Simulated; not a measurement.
# Hg2La2, r2SCAN with spin-orbit coupling: a self-consistent calculation at fixed positions

Program: an electronic-structure code (development build), plane waves with its own PAW datasets. The cell is strained, with displaced atoms. It was generated, and needn't be a real material.

## Input

Lengths are in Å, energies in eV and positions fractional. Keys for the starting density, mixing and convergence are left out.

```yaml
crystal:
  lattice:
    - [3.914312, 0.028537, -3.891798]
    - [0.033628, 3.818379, 0.005091]
    - [3.807555, 0.038719, 3.78504]
  atoms:
    - { symbol: Hg, position: [0.026441, 0.026691, 0.027888] }
    - { symbol: Hg, position: [0.475916, 0.958314, 0.481124] }
    - { symbol: La, position: [0.015674, 0.510445, 0.520275] }
    - { symbol: La, position: [0.51121, 0.495597, 0.047405] }
kpoints:
  mp_grid: { grid: [3, 5, 4], shift: [0.5, 0.5, 0.0] }
magnetization:
  noncollinear: true
  spin_orbit: true
scf:
  occupations: { method: fermi_dirac, width: 0.0125 }
hamiltonian:
  pseudopotentials: { kind: paw_fr }
  xc: r2scan
basis:
  ecutwfc: 500
```

## Result

- Free energy: -40109.3577 eV per cell, -10027.3394 eV per atom (its zero depends on the PAW datasets)
- Energy extrapolated to zero smearing: -40109.3570 eV per cell
- Valence electrons: 62
- k-points at the start of the run: 31
- Spin: spinor wavefunctions, with every site's spin moment under 0.01 μB

Electrons near each atom are the smooth valence density's integral over a sphere (radii in Å: Hg 1.40, La 1.40). The spheres may overlap, only waves up to 11 Å⁻¹ are summed, and the values aren't ionic charges.

| Atom | Electrons |
|---|---|
| Hg 1 | 18.73 |
| Hg 2 | 18.77 |
| La 3 | 8.18 |
| La 4 | 8.20 |

Long-wave Fourier components of the smooth valence density, as its integral over the cell times exp(-iG·r), in electrons:

| h k l | d, Å | Re | Im |
|---|---|---|---|
| 1 0 0 | 5.519 | -0.06 | -5.68 |
| 0 0 1 | 5.368 | -0.41 | -6.30 |
| 1 0 1 | 3.859 | 17.7 | 2.31 |
| 1 0 -1 | 3.837 | 18.7 | -0.82 |
| 0 1 0 | 3.818 | 17.8 | 1.58 |
| 1 1 0 | 3.155 | 0.45 | -8.98 |
| 0 1 1 | 3.133 | 0.26 | -8.87 |
| 1 -1 0 | 3.125 | 0.07 | 1.21 |
| 0 1 -1 | 3.091 | 0.35 | -2.82 |
| 2 0 0 | 2.760 | 28.6 | -1.46 |
| 1 1 1 | 2.738 | 26.2 | -1.83 |
| 1 -1 -1 | 2.711 | 28.7 | 0.36 |
| 1 1 -1 | 2.702 | 28.4 | 2.19 |
| 1 -1 1 | 2.691 | 28.5 | -3.60 |

This state isn't known to be the ground state.
